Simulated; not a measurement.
# K2Sb2Mn2, PBE +U: a self-consistent calculation at fixed positions

Program: an electronic-structure code (development build), plane waves with its own PAW datasets. The cell is strained, with displaced atoms. It was generated, and needn't be a real material.

## Input

Lengths are in Å, energies in eV and positions fractional. Keys for the starting density, mixing and convergence are left out.

```yaml
crystal:
  lattice:
    - [4.529177, 0.004742, -0.00685]
    - [0.004742, 4.49941, 0.018975]
    - [-0.012017, 0.033289, 7.936142]
  atoms:
    - { symbol: K, position: [0.03793, 0.520426, 0.649025] }
    - { symbol: K, position: [0.523894, 0.04186, 0.336577] }
    - { symbol: Sb, position: [0.029705, 0.523124, 0.227924] }
    - { symbol: Sb, position: [0.48045, 0.967712, 0.835144] }
    - { symbol: Mn, position: [0.024579, 0.997519, 0.007377], spin: 4.5, spin_axis: [0.4464, 0.00422, 0.89482] }
    - { symbol: Mn, position: [0.512851, 0.509259, 0.000531], spin: 4.5, spin_axis: [0.44802, -0.00327, -0.89402] }
kpoints:
  mp_grid: { grid: [4, 4, 3], shift: [0.0, 0.5, 0.5] }
magnetization:
  noncollinear: true
  spin_orbit: false
scf:
  occupations: { method: fermi_dirac }
hamiltonian:
  pseudopotentials: { kind: paw }
  xc: pbe
  hubbard:
    sites: [{ species: Mn, l: d, u_eff: 2.8 }]
    projectors: all-electron-ortho-atomic
basis:
  ecutwfc: 420
```

## Result

- Free energy: -23840.9147 eV per cell, -3973.4858 eV per atom (its zero depends on the PAW datasets)
- Energy extrapolated to zero smearing: -23840.9142 eV per cell
- Valence electrons: 78
- k-points at the start of the run: 48
- Spin: spinor wavefunctions
- Total spin moment of the cell: about (0.0, 0.0, 0.0) μB

Electrons near each atom are the smooth valence density's integral over a sphere (radii in Å: K 1.40, Sb 1.40, Mn 1.40). The spheres may overlap, only waves up to 11 Å⁻¹ are summed, and the values aren't ionic charges. The spin moments are the program's own, under a smooth weight round each atom that overlaps its neighbours', so an atom can show some of a neighbour's spin and they needn't add up to the total.

| Atom | Electrons | Spin moment (x, y, z), μB |
|---|---|---|
| K 1 | 7.88 | 0.00, 0.00, 0.00 |
| K 2 | 7.91 | 0.00, 0.00, 0.00 |
| Sb 3 | 13.28 | 0.00, 0.00, 0.00 |
| Sb 4 | 13.46 | 0.00, 0.00, 0.00 |
| Mn 5 | 14.11 | 0.00, 0.02, 3.93 |
| Mn 6 | 14.12 | 0.00, -0.02, -3.92 |

Eigenvalues of the Hubbard occupation matrices (spin and orbital together):

- Mn 5 3d: 0.05 0.09 0.11 0.13 0.16 0.98 0.98 0.98 0.99 0.99
- Mn 6 3d: 0.05 0.09 0.12 0.13 0.16 0.98 0.98 0.98 0.99 0.99

Long-wave Fourier components of the smooth valence density, as its integral over the cell times exp(-iG·r), in electrons:

| h k l | d, Å | Re | Im |
|---|---|---|---|
| 0 0 1 | 7.936 | 28.2 | -2.95 |
| 1 0 0 | 4.529 | -0.35 | -5.11 |
| 0 1 0 | 4.499 | -0.26 | 4.10 |
| 0 0 2 | 3.968 | 3.01 | 5.02 |
| 1 0 -1 | 3.939 | -5.58 | 8.90 |
| 1 0 1 | 3.929 | -3.50 | -11.8 |
| 0 1 1 | 3.928 | 2.16 | 11.9 |
| 0 1 -1 | 3.900 | 6.78 | -6.68 |
| 1 1 0 | 3.195 | -6.51 | 1.11 |
| 1 -1 0 | 3.189 | -8.14 | -0.92 |
| 1 0 -2 | 2.989 | -2.00 | 21.4 |
| 0 1 2 | 2.989 | 4.02 | 17.3 |
| 1 0 2 | 2.980 | -4.83 | -18.7 |
| 1 1 1 | 2.968 | 25.6 | -5.30 |

This state isn't known to be the ground state.
